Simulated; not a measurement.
# Se2Zn2, BLYP: a self-consistent calculation at fixed positions

Program: an electronic-structure code (development build), plane waves with its own PAW datasets. The cell is strained, with displaced atoms. It was generated, and needn't be a real material.

## Input

Lengths are in Å, energies in eV and positions fractional. Keys for the starting density, mixing and convergence are left out.

```yaml
crystal:
  lattice:
    - [-5.662199, 2.895827, 2.895028]
    - [2.810687, -0.002035, 2.856237]
    - [2.833543, 2.925605, -0.024891]
  atoms:
    - { symbol: Se, position: [0.991356, 0.985822, 0.998968] }
    - { symbol: Se, position: [0.478979, 0.518384, 0.489805] }
    - { symbol: Zn, position: [0.134312, 0.363582, 0.349102] }
    - { symbol: Zn, position: [0.593659, 0.867096, 0.881188] }
kpoints:
  mp_grid: { grid: [3, 5, 5], shift: [0.5, 0.0, 0.0] }
magnetization:
  spin_polarized: false
scf:
  occupations: { method: fermi_dirac }
  lower_state_search: "off"
hamiltonian:
  pseudopotentials: { kind: paw }
  xc: blyp
basis:
  ecutwfc: 420
```

## Result

- Free energy: -17620.1134 eV per cell, -4405.0284 eV per atom (its zero depends on the PAW datasets)
- Energy extrapolated to zero smearing: -17620.1134 eV per cell
- Valence electrons: 56
- k-points at the start of the run: 38
- Spin: not polarised

Electrons near each atom are the smooth valence density's integral over a sphere (radii in Å: Se 1.40, Zn 1.40). The spheres may overlap, only waves up to 11 Å⁻¹ are summed, and the values aren't ionic charges.

| Atom | Electrons |
|---|---|
| Se 1 | 15.09 |
| Se 2 | 15.21 |
| Zn 3 | 11.38 |
| Zn 4 | 11.24 |

Long-wave Fourier components of the smooth valence density, as its integral over the cell times exp(-iG·r), in electrons:

| h k l | d, Å | Re | Im |
|---|---|---|---|
| 1 0 0 | 6.633 | -1.64 | -3.23 |
| 0 0 1 | 3.519 | 1.37 | -1.91 |
| 0 1 0 | 3.457 | 0.18 | 2.29 |
| 1 -1 -1 | 3.416 | -2.65 | 0.53 |
| 1 0 -1 | 3.341 | 23.2 | 18.6 |
| 2 0 0 | 3.316 | 25.1 | -12.7 |
| 1 -1 0 | 3.305 | 22.7 | 19.9 |
| 0 1 1 | 3.302 | 21.0 | 17.9 |
| 1 0 1 | 2.919 | 4.79 | 0.57 |
| 1 1 0 | 2.872 | 4.91 | -0.42 |
| 2 -1 -1 | 2.826 | 5.23 | 3.16 |
| 1 1 1 | 2.643 | 0.11 | 0.52 |
| 2 0 -1 | 2.636 | 4.27 | -4.56 |
| 2 -1 0 | 2.627 | 3.82 | -6.19 |

This state isn't known to be the ground state.
